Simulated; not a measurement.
# LaHg3, BLYP: a self-consistent calculation at fixed positions

Program: an electronic-structure code (development build), plane waves with its own PAW datasets. The cell is a known structure type with other elements put in, at an estimated volume, with no exact symmetry. It was generated, and needn't be a real material.

## Input

Lengths are in Å, energies in eV and positions fractional. Keys for the starting density, mixing and convergence are left out.

```yaml
crystal:
  lattice:
    - [4.58429103, 0.05543587, -0.0305164]
    - [0.05543587, 4.57510354, -0.09692959]
    - [-0.0305164, -0.09692959, 4.62798478]
  atoms:
    - { symbol: La, position: [0.939098, 0.983179, 0.96298] }
    - { symbol: Hg, position: [0.049671, 0.446884, 0.543358] }
    - { symbol: Hg, position: [0.472824, 0.972756, 0.437781] }
    - { symbol: Hg, position: [0.588997, 0.528506, 0.867846] }
kpoints:
  mp_grid: { grid: [4, 4, 4], shift: [0.0, 0.5, 0.5] }
magnetization:
  spin_polarized: false
scf:
  occupations: { method: fermi_dirac }
  lower_state_search: "off"
hamiltonian:
  pseudopotentials: { kind: paw }
  xc: blyp
basis:
  ecutwfc: 420
```

## Result

- Free energy: -47790.7597 eV per cell, -11947.6899 eV per atom (its zero depends on the PAW datasets)
- Energy extrapolated to zero smearing: -47790.7109 eV per cell
- Valence electrons: 71
- k-points at the start of the run: 32
- Spin: not polarised

Electrons near each atom are the smooth valence density's integral over a sphere (radii in Å: La 1.40, Hg 1.40). The spheres may overlap, only waves up to 11 Å⁻¹ are summed, and the values aren't ionic charges.

| Atom | Electrons |
|---|---|
| La 1 | 8.38 |
| Hg 2 | 18.79 |
| Hg 3 | 18.71 |
| Hg 4 | 18.87 |

Long-wave Fourier components of the smooth valence density, as its integral over the cell times exp(-iG·r), in electrons:

| h k l | d, Å | Re | Im |
|---|---|---|---|
| 0 0 1 | 4.625 | -13.0 | 11.7 |
| 1 0 0 | 4.583 | -7.93 | 3.46 |
| 0 1 0 | 4.571 | -8.43 | 1.06 |
| 0 1 -1 | 3.321 | -4.65 | 21.5 |
| 1 0 -1 | 3.276 | 1.83 | 11.4 |
| 1 1 0 | 3.276 | -12.1 | -11.7 |
| 1 0 1 | 3.235 | -8.99 | 13.6 |
| 1 -1 0 | 3.199 | -7.18 | 4.27 |
| 0 1 1 | 3.185 | -4.33 | -12.6 |
| 1 1 -1 | 2.724 | 25.6 | -7.84 |
| 1 -1 1 | 2.656 | 29.9 | 1.72 |
| 1 1 1 | 2.625 | 32.2 | 7.62 |
| 1 -1 -1 | 2.606 | 27.2 | -18.2 |
| 0 0 2 | 2.312 | 16.1 | 12.3 |

This state isn't known to be the ground state.
